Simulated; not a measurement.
# Cs4Si2P4, PBE: a self-consistent calculation at fixed positions

Program: an electronic-structure code (development build), plane waves with its own PAW datasets. The cell is disordered. It was generated, and needn't be a real material.

## Input

Lengths are in Å, energies in eV and positions fractional. Keys for the starting density, mixing and convergence are left out.

```yaml
crystal:
  lattice:
    - [7.304653, -0.282398, -0.491205]
    - [0.388669, 7.689826, 1.112762]
    - [2.265432, 0.346211, 6.364517]
  atoms:
    - { symbol: Cs, position: [0.376279, 0.02562, 0.450468] }
    - { symbol: Cs, position: [0.613012, 0.865821, 0.918008] }
    - { symbol: Cs, position: [0.084437, 0.677806, 0.970521] }
    - { symbol: Cs, position: [0.517498, 0.369826, 0.883812] }
    - { symbol: Si, position: [0.111334, 0.326297, 0.301651] }
    - { symbol: Si, position: [0.609856, 0.622896, 0.408644] }
    - { symbol: P, position: [0.814454, 0.198238, 0.544834] }
    - { symbol: P, position: [0.104504, 0.227298, 0.795295] }
    - { symbol: P, position: [0.860781, 0.078268, 0.225405] }
    - { symbol: P, position: [0.746408, 0.377887, 0.237067] }
kpoints:
  mp_grid: { grid: [3, 3, 3], shift: [0.5, 0.5, 0.5] }
magnetization:
  spin_polarized: false
scf:
  occupations: { method: fermi_dirac }
  lower_state_search: "off"
hamiltonian:
  pseudopotentials: { kind: paw }
  xc: pbe
basis:
  ecutwfc: 420
```

## Result

- Free energy: -26973.1231 eV per cell, -2697.3123 eV per atom (its zero depends on the PAW datasets)
- Energy extrapolated to zero smearing: -26972.9997 eV per cell
- Valence electrons: 64
- k-points at the start of the run: 14
- Spin: not polarised

Electrons near each atom are the smooth valence density's integral over a sphere (radii in Å: Cs 1.40, Si 1.40, P 1.39). The spheres may overlap, only waves up to 11 Å⁻¹ are summed, and the values aren't ionic charges.

| Atom | Electrons |
|---|---|
| Cs 1 | 6.71 |
| Cs 2 | 6.70 |
| Cs 3 | 6.71 |
| Cs 4 | 6.72 |
| Si 5 | 2.94 |
| Si 6 | 2.90 |
| P 7 | 4.40 |
| P 8 | 4.01 |
| P 9 | 4.18 |
| P 10 | 4.39 |

Long-wave Fourier components of the smooth valence density, as its integral over the cell times exp(-iG·r), in electrons:

| h k l | d, Å | Re | Im |
|---|---|---|---|
| 0 1 0 | 7.608 | 2.58 | -8.60 |
| 1 0 0 | 7.046 | -3.81 | 5.51 |
| 0 0 1 | 6.372 | 5.72 | -0.45 |
| 1 0 1 | 5.541 | 5.92 | -2.86 |
| 0 1 1 | 5.481 | -8.02 | 7.28 |
| 1 -1 0 | 5.318 | -3.34 | 1.77 |
| 1 1 0 | 5.033 | -0.28 | -2.67 |
| 1 1 1 | 4.807 | -3.75 | 9.80 |
| 0 1 -1 | 4.448 | -4.69 | 7.16 |
| 1 -1 1 | 4.211 | 1.19 | 3.84 |
| 1 0 -1 | 4.189 | -1.79 | 3.71 |
| 1 -1 -1 | 3.966 | 2.00 | -2.62 |
| 0 2 0 | 3.804 | -3.19 | 1.65 |
| 0 2 1 | 3.616 | -7.72 | 1.41 |

This state isn't known to be the ground state.
